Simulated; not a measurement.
# Bi4O18Pb2Nb4, a composed functional: a self-consistent calculation at fixed positions

Program: an electronic-structure code (development build), plane waves with its own PAW datasets. The cell is a slab in vacuum. It was generated, and needn't be a real material.

## Input

Lengths are in Å, energies in eV and positions fractional. Keys for the starting density, mixing and convergence are left out.

```yaml
crystal:
  lattice:
    - [5.47755, 0.0, 0.0]
    - [-0.200276, -13.331574, 0.0]
    - [0.0, 0.0, 21.79711052]
  atoms:
    - { symbol: Bi, position: [0.436675, 0.435688, 0.46574053] }
    - { symbol: Bi, position: [0.974439, 0.462594, 0.58678742] }
    - { symbol: Bi, position: [0.946424, 0.617645, 0.44156517] }
    - { symbol: Bi, position: [0.460613, 0.650539, 0.56209678] }
    - { symbol: O, position: [0.208822, 0.507051, 0.3955426] }
    - { symbol: O, position: [0.729583, 0.546406, 0.51107775] }
    - { symbol: O, position: [0.453325, 0.006434, 0.39529437] }
    - { symbol: O, position: [0.943035, 0.046445, 0.5134392] }
    - { symbol: Pb, position: [0.967821, 0.001622, 0.38995994] }
    - { symbol: Pb, position: [0.459741, 0.04254, 0.51471003] }
    - { symbol: O, position: [0.198054, 0.191262, 0.42778076] }
    - { symbol: O, position: [0.709111, 0.236712, 0.5573594] }
    - { symbol: O, position: [0.711634, 0.851208, 0.47284732] }
    - { symbol: O, position: [0.212158, 0.897256, 0.59732528] }
    - { symbol: Nb, position: [0.460217, 0.837904, 0.41361858] }
    - { symbol: Nb, position: [0.96096, 0.870419, 0.53803287] }
    - { symbol: Nb, position: [0.954365, 0.20253, 0.49575547] }
    - { symbol: Nb, position: [0.463682, 0.245359, 0.61004006] }
    - { symbol: O, position: [0.46014, 0.664659, 0.43314993] }
    - { symbol: O, position: [0.959142, 0.705435, 0.55701347] }
    - { symbol: O, position: [0.951399, 0.379845, 0.46989894] }
    - { symbol: O, position: [0.468044, 0.418858, 0.5923831] }
    - { symbol: O, position: [0.216604, 0.859999, 0.46942709] }
    - { symbol: O, position: [0.725722, 0.886742, 0.59201401] }
    - { symbol: O, position: [0.707686, 0.194973, 0.4318393] }
    - { symbol: O, position: [0.190814, 0.228868, 0.55210458] }
    - { symbol: O, position: [0.710332, 0.496823, 0.39233514] }
    - { symbol: O, position: [0.206482, 0.541873, 0.51318446] }
kpoints:
  mp_grid: { grid: [4, 2, 1], shift: [0.5, 0.5, 0.0] }
magnetization:
  spin_polarized: false
scf:
  occupations: { method: fermi_dirac }
  lower_state_search: "off"
hamiltonian:
  pseudopotentials: { kind: paw }
  xc: { exchange: r2scan, correlation: pbe }
efield:
  axis: 3
  dipole_correction: true
basis:
  ecutwfc: 500
```

## Result

- Free energy: -101941.7733 eV per cell, -3640.7776 eV per atom (its zero depends on the PAW datasets)
- Energy extrapolated to zero smearing: -101941.5801 eV per cell
- Valence electrons: 248
- k-points at the start of the run: 4
- Spin: not polarised

Electrons near each atom are the smooth valence density's integral over a sphere (radii in Å: Bi 1.40, O 0.95, Pb 1.40, Nb 1.40). The spheres may overlap, only waves up to 11 Å⁻¹ are summed, and the values aren't ionic charges.

| Atom | Electrons |
|---|---|
| Bi 1 | 12.62 |
| Bi 2 | 12.47 |
| Bi 3 | 12.62 |
| Bi 4 | 12.43 |
| O 5 | 5.48 |
| O 6 | 5.69 |
| O 7 | 5.49 |
| O 8 | 5.63 |
| Pb 9 | 11.66 |
| Pb 10 | 11.68 |
| O 11 | 5.51 |
| O 12 | 5.87 |
| O 13 | 5.78 |
| O 14 | 5.58 |
| Nb 15 | 11.57 |
| Nb 16 | 12.14 |
| Nb 17 | 12.04 |
| Nb 18 | 11.69 |
| O 19 | 5.46 |
| O 20 | 5.53 |
| O 21 | 5.40 |
| O 22 | 5.48 |
| O 23 | 5.80 |
| O 24 | 5.71 |
| O 25 | 5.54 |
| O 26 | 5.86 |
| O 27 | 5.43 |
| O 28 | 5.72 |

Long-wave Fourier components of the smooth valence density, as its integral over the cell times exp(-iG·r), in electrons:

| h k l | d, Å | Re | Im |
|---|---|---|---|
| 0 0 1 | 21.797 | -222 | -2.90 |
| 0 1 0 | 13.332 | -4.79 | 3.04 |
| 0 1 1 | 11.373 | 12.3 | -10.4 |
| 0 1 -1 | 11.373 | -2.35 | 3.82 |
| 0 0 2 | 10.899 | 156 | 3.93 |
| 0 1 2 | 8.438 | -15.5 | 13.3 |
| 0 1 -2 | 8.438 | 5.70 | -6.60 |
| 0 0 3 | 7.266 | -74.4 | -2.30 |
| 0 2 0 | 6.666 | 21.4 | 2.88 |
| 0 1 3 | 6.380 | 11.7 | -8.70 |
| 0 1 -3 | 6.380 | -4.98 | 4.78 |
| 0 2 1 | 6.374 | -24.7 | -16.0 |
| 0 2 -1 | 6.374 | -9.96 | 14.5 |
| 0 2 2 | 5.686 | 18.6 | 17.8 |

This state isn't known to be the ground state.
